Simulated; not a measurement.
# Re2B4, r2SCANh: a self-consistent calculation at fixed positions

Program: an electronic-structure code (development build), plane waves with its own PAW datasets. The cell is a known structure type with other elements put in, at an estimated volume. It was generated, and needn't be a real material.

## Input

Lengths are in Å, energies in eV and positions fractional. Keys for the starting density, mixing and convergence are left out.

```yaml
crystal:
  lattice:
    - [4.685558, 0.0, 0.0]
    - [0.0, 2.872955, 0.0]
    - [0.0, 0.0, 4.077356]
  atoms:
    - { symbol: Re, position: [0.0, 0.0, 0.1535] }
    - { symbol: Re, position: [0.5, 0.5, 0.8465] }
    - { symbol: B, position: [0.808, 0.0, 0.632] }
    - { symbol: B, position: [0.192, 0.0, 0.632] }
    - { symbol: B, position: [0.308, 0.5, 0.368] }
    - { symbol: B, position: [0.692, 0.5, 0.368] }
kpoints:
  mp_grid: { grid: [3, 4, 3], shift: [0, 0, 0] }
magnetization:
  spin_polarized: false
scf:
  occupations: { method: gaussian, width: 0.0198 }
hamiltonian:
  pseudopotentials: { kind: paw }
  xc: r2scanh
basis:
  ecutwfc: 500
```

## Result

The hybrid ran on the mesh above. Its free energy and density were then corrected to a 4×6×5 mesh, by adding the change that an r2SCAN run showed between the two meshes.

- Free energy: -22386.4713 eV per cell, -3731.0785 eV per atom (its zero depends on the PAW datasets)
- Valence electrons: 42
- k-points at the start of the run: 12
- Spin: not polarised

Electrons near each atom are the smooth valence density's integral over a sphere (radii in Å: Re 1.40, B 1.15). The spheres may overlap, only waves up to 11 Å⁻¹ are summed, and the values aren't ionic charges.

| Atom | Electrons |
|---|---|
| Re 1 | 14.28 |
| Re 2 | 14.28 |
| B 3 | 3.47 |
| B 4 | 3.47 |
| B 5 | 3.47 |
| B 6 | 3.47 |

Long-wave Fourier components of the smooth valence density, as the integral over the cell of the density times exp(-iG·r), in electrons:

| h k l | d, Å | Re | Im |
|---|---|---|---|
| 0 0 1 | 4.077 | 6.75 | 0.00 |
| 1 0 1 | 3.076 | 0.00 | -12.4 |
| 1 0 -1 | 3.076 | 0.00 | 12.4 |
| 1 1 0 | 2.449 | 14.1 | 0.00 |
| 1 -1 0 | 2.449 | 14.1 | 0.00 |
| 0 1 1 | 2.349 | 0.00 | -7.34 |
| 0 1 -1 | 2.349 | 0.00 | 7.34 |
| 2 0 0 | 2.343 | 9.38 | 0.00 |
| 1 1 1 | 2.099 | 4.97 | 0.00 |
| 1 1 -1 | 2.099 | 4.97 | 0.00 |
| 1 -1 1 | 2.099 | 4.97 | 0.00 |
| 1 -1 -1 | 2.099 | 4.97 | 0.00 |
| 0 0 2 | 2.039 | -3.68 | 0.00 |
| 2 0 1 | 2.031 | 6.37 | 0.00 |

This state isn't known to be the ground state.
